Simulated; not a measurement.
# Ag2P2Y2, PBE0: a self-consistent calculation at fixed positions

Program: an electronic-structure code (development build), plane waves with its own PAW datasets. The cell is a known structure type with other elements put in, at an estimated volume. It was generated, and needn't be a real material.

## Input

Lengths are in Å, energies in eV and positions fractional. Keys for the starting density, mixing and convergence are left out.

```yaml
crystal:
  lattice:
    - [2.116774, 3.666358, 0.0]
    - [-2.116774, 3.666358, 0.0]
    - [0.0, 0.0, 7.761022]
  atoms:
    - { symbol: Ag, position: [0.3333, 0.3334, 0.75] }
    - { symbol: Ag, position: [0.6666, 0.6667, 0.25] }
    - { symbol: P, position: [0.3333, 0.3334, 0.25] }
    - { symbol: P, position: [0.6666, 0.6667, 0.75] }
    - { symbol: "Y", position: [0.0, 0.0, 0.0] }
    - { symbol: "Y", position: [0.0, 0.0, 0.5] }
kpoints:
  mp_grid: { grid: [3, 3, 2], shift: [0, 0, 0] }
magnetization:
  spin_polarized: false
scf:
  occupations: { method: fermi_dirac }
hamiltonian:
  pseudopotentials: { kind: paw }
  xc: pbe0
basis:
  ecutwfc: 420
```

## Result

The hybrid ran on the mesh above. Its free energy and density were then corrected to a 5×5×3 mesh, by adding the change that a PBE run showed between the two meshes.

- Free energy: -24405.3004 eV per cell, -4067.5501 eV per atom (its zero depends on the PAW datasets)
- Valence electrons: 70
- k-points at the start of the run: 8
- Spin: not polarised

Electrons near each atom are the smooth valence density's integral over a sphere (radii in Å: Ag 1.40, P 1.39, Y 1.40). The spheres may overlap, only waves up to 11 Å⁻¹ are summed, and the values aren't ionic charges.

| Atom | Electrons |
|---|---|
| Ag 1 | 18.42 |
| Ag 2 | 18.42 |
| P 3 | 4.70 |
| P 4 | 4.70 |
| Y 5 | 8.77 |
| Y 6 | 8.77 |

Long-wave Fourier components of the smooth valence density, as its integral over the cell times exp(-iG·r), in electrons:

| h k l | d, Å | Re | Im |
|---|---|---|---|
| 0 0 2 | 3.881 | -21.5 | 0.00 |
| 0 1 0 | 3.666 | -4.19 | 0.01 |
| 1 0 0 | 3.666 | -4.19 | -0.01 |
| 1 1 0 | 3.666 | -4.18 | 0.00 |
| 0 1 1 | 3.315 | 19.6 | -0.01 |
| 0 1 -1 | 3.315 | -19.6 | 0.01 |
| 1 0 1 | 3.315 | 19.6 | 0.01 |
| 1 0 -1 | 3.315 | -19.6 | -0.01 |
| 1 1 1 | 3.315 | -19.6 | 0.00 |
| 1 1 -1 | 3.315 | 19.6 | 0.00 |
| 0 1 2 | 2.665 | 21.7 | 0.00 |
| 0 1 -2 | 2.665 | 21.7 | 0.00 |
| 1 0 2 | 2.665 | 21.7 | 0.00 |
| 1 0 -2 | 2.665 | 21.7 | 0.00 |

This state isn't known to be the ground state.
